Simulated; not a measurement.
# Ge2Os3Lu, PBE: a self-consistent calculation at fixed positions

Program: an electronic-structure code (development build), plane waves with its own PAW datasets. The cell is a known structure type with other elements put in, at an estimated volume. It was generated, and needn't be a real material.

## Input

Lengths are in Å, energies in eV and positions fractional. Keys for the starting density, mixing and convergence are left out.

```yaml
crystal:
  lattice:
    - [5.955041, 0.0, 0.0]
    - [-2.97752, 5.157218, 0.0]
    - [0.0, 0.0, 3.344866]
  atoms:
    - { symbol: Ge, position: [0.3333, 0.6667, 0.0] }
    - { symbol: Ge, position: [0.6666, 0.3333, 0.0] }
    - { symbol: Os, position: [0.5, 0.0, 0.5] }
    - { symbol: Os, position: [0.5, 0.5, 0.5] }
    - { symbol: Os, position: [0.0, 0.5, 0.5] }
    - { symbol: Lu, position: [0.0, 0.0, 0.0] }
kpoints:
  mp_grid: { grid: [4, 4, 5], shift: [0.0, 0.0, 0.0] }
magnetization:
  spin_polarized: false
scf:
  occupations: { method: methfessel_paxton, width: 0.0271 }
  lower_state_search: "off"
hamiltonian:
  pseudopotentials: { kind: paw }
  xc: pbe
basis:
  ecutwfc: 420
```

## Result

- Free energy: -57474.6956 eV per cell, -9579.1159 eV per atom (its zero depends on the PAW datasets)
- Energy extrapolated to zero smearing: -57474.6956 eV per cell
- Valence electrons: 101
- k-points at the start of the run: 21
- Spin: not polarised

Electrons near each atom are the smooth valence density's integral over a sphere (radii in Å: Ge 1.40, Os 1.40, Lu 1.40). The spheres may overlap, only waves up to 11 Å⁻¹ are summed, and the values aren't ionic charges.

| Atom | Electrons |
|---|---|
| Ge 1 | 14.03 |
| Ge 2 | 14.03 |
| Os 3 | 15.07 |
| Os 4 | 15.07 |
| Os 5 | 15.07 |
| Lu 6 | 22.66 |

Long-wave Fourier components of the smooth valence density, as its integral over the cell times exp(-iG·r), in electrons:

| h k l | d, Å | Re | Im |
|---|---|---|---|
| 0 1 0 | 5.157 | -3.66 | 0.00 |
| 1 0 0 | 5.157 | -3.67 | 0.00 |
| 1 -1 0 | 5.157 | -3.67 | 0.00 |
| 0 0 1 | 3.345 | 8.31 | 0.00 |
| 1 1 0 | 2.978 | 27.1 | 0.01 |
| 1 -2 0 | 2.978 | 27.1 | 0.01 |
| 2 -1 0 | 2.978 | 27.1 | 0.01 |
| 0 1 1 | 2.806 | 15.6 | 0.00 |
| 0 1 -1 | 2.806 | 15.6 | 0.00 |
| 1 0 1 | 2.806 | 15.6 | 0.00 |
| 1 0 -1 | 2.806 | 15.6 | 0.00 |
| 1 -1 1 | 2.806 | 15.6 | 0.00 |
| 1 -1 -1 | 2.806 | 15.6 | 0.00 |
| 0 2 0 | 2.579 | 29.5 | 0.00 |

This state isn't known to be the ground state.
